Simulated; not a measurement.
# KF6HfCs2, a composed functional: a self-consistent calculation at fixed positions

Program: an electronic-structure code (development build), plane waves with its own PAW datasets. The cell is a known structure type with other elements put in, at an estimated volume, with no exact symmetry. It was generated, and needn't be a real material.

## Input

Lengths are in Å, energies in eV and positions fractional. Keys for the starting density, mixing and convergence are left out.

```yaml
crystal:
  lattice:
    - [0.02391772, 4.95114168, 4.89878056]
    - [4.71953471, 0.0506039, 4.87209339]
    - [4.74125516, 4.94617496, 0.02888444]
  atoms:
    - { symbol: K, position: [0.472853, 0.552648, 0.479918] }
    - { symbol: F, position: [0.778223, 0.237419, 0.221734] }
    - { symbol: F, position: [0.218122, 0.805875, 0.217607] }
    - { symbol: F, position: [0.220754, 0.784702, 0.750569] }
    - { symbol: F, position: [0.758387, 0.246474, 0.792931] }
    - { symbol: F, position: [0.281394, 0.187566, 0.766011] }
    - { symbol: F, position: [0.788164, 0.754672, 0.256807] }
    - { symbol: Hf, position: [0.988455, 0.996459, 0.042842] }
    - { symbol: Cs, position: [0.274863, 0.232419, 0.245717] }
    - { symbol: Cs, position: [0.773303, 0.724932, 0.724506] }
kpoints:
  mp_grid: { grid: [3, 3, 3], shift: [0.5, 0.5, 0.5] }
magnetization:
  spin_polarized: false
scf:
  occupations: { method: gaussian, width: 0.0325 }
  lower_state_search: "off"
hamiltonian:
  pseudopotentials: { kind: paw }
  xc: { exchange: r2scan, correlation: pbe }
basis:
  ecutwfc: 500
```

## Result

- Free energy: -33516.0505 eV per cell, -3351.6051 eV per atom (its zero depends on the PAW datasets)
- Energy extrapolated to zero smearing: -33516.0443 eV per cell
- Valence electrons: 95
- k-points at the start of the run: 14
- Spin: not polarised

Electrons near each atom are the smooth valence density's integral over a sphere (radii in Å: K 1.40, F 0.96, Hf 1.40, Cs 1.40). The spheres may overlap, only waves up to 11 Å⁻¹ are summed, and the values aren't ionic charges.

| Atom | Electrons |
|---|---|
| K 1 | 7.88 |
| F 2 | 6.77 |
| F 3 | 6.79 |
| F 4 | 6.72 |
| F 5 | 6.71 |
| F 6 | 6.70 |
| F 7 | 6.74 |
| Hf 8 | 23.99 |
| Cs 9 | 6.68 |
| Cs 10 | 6.69 |

Long-wave Fourier components of the smooth valence density, as its integral over the cell times exp(-iG·r), in electrons:

| h k l | d, Å | Re | Im |
|---|---|---|---|
| 1 1 1 | 5.622 | 21.8 | -4.03 |
| 1 0 0 | 5.585 | 19.5 | 0.46 |
| 0 0 1 | 5.579 | 18.2 | -6.70 |
| 0 1 0 | 5.546 | 22.4 | 2.72 |
| 1 0 1 | 4.923 | 29.8 | -4.61 |
| 1 1 0 | 4.871 | 30.2 | -0.44 |
| 0 1 1 | 4.718 | 29.6 | -10.5 |
| 2 1 1 | 3.482 | 21.6 | 2.91 |
| 0 1 -1 | 3.443 | 20.3 | -0.19 |
| 1 1 2 | 3.423 | 18.9 | -7.88 |
| 1 -1 0 | 3.390 | 19.4 | -6.48 |
| 1 2 1 | 3.390 | 19.9 | -6.90 |
| 1 0 -1 | 3.388 | 18.9 | 8.64 |
| 2 1 2 | 2.971 | 6.12 | -7.98 |

This state isn't known to be the ground state.
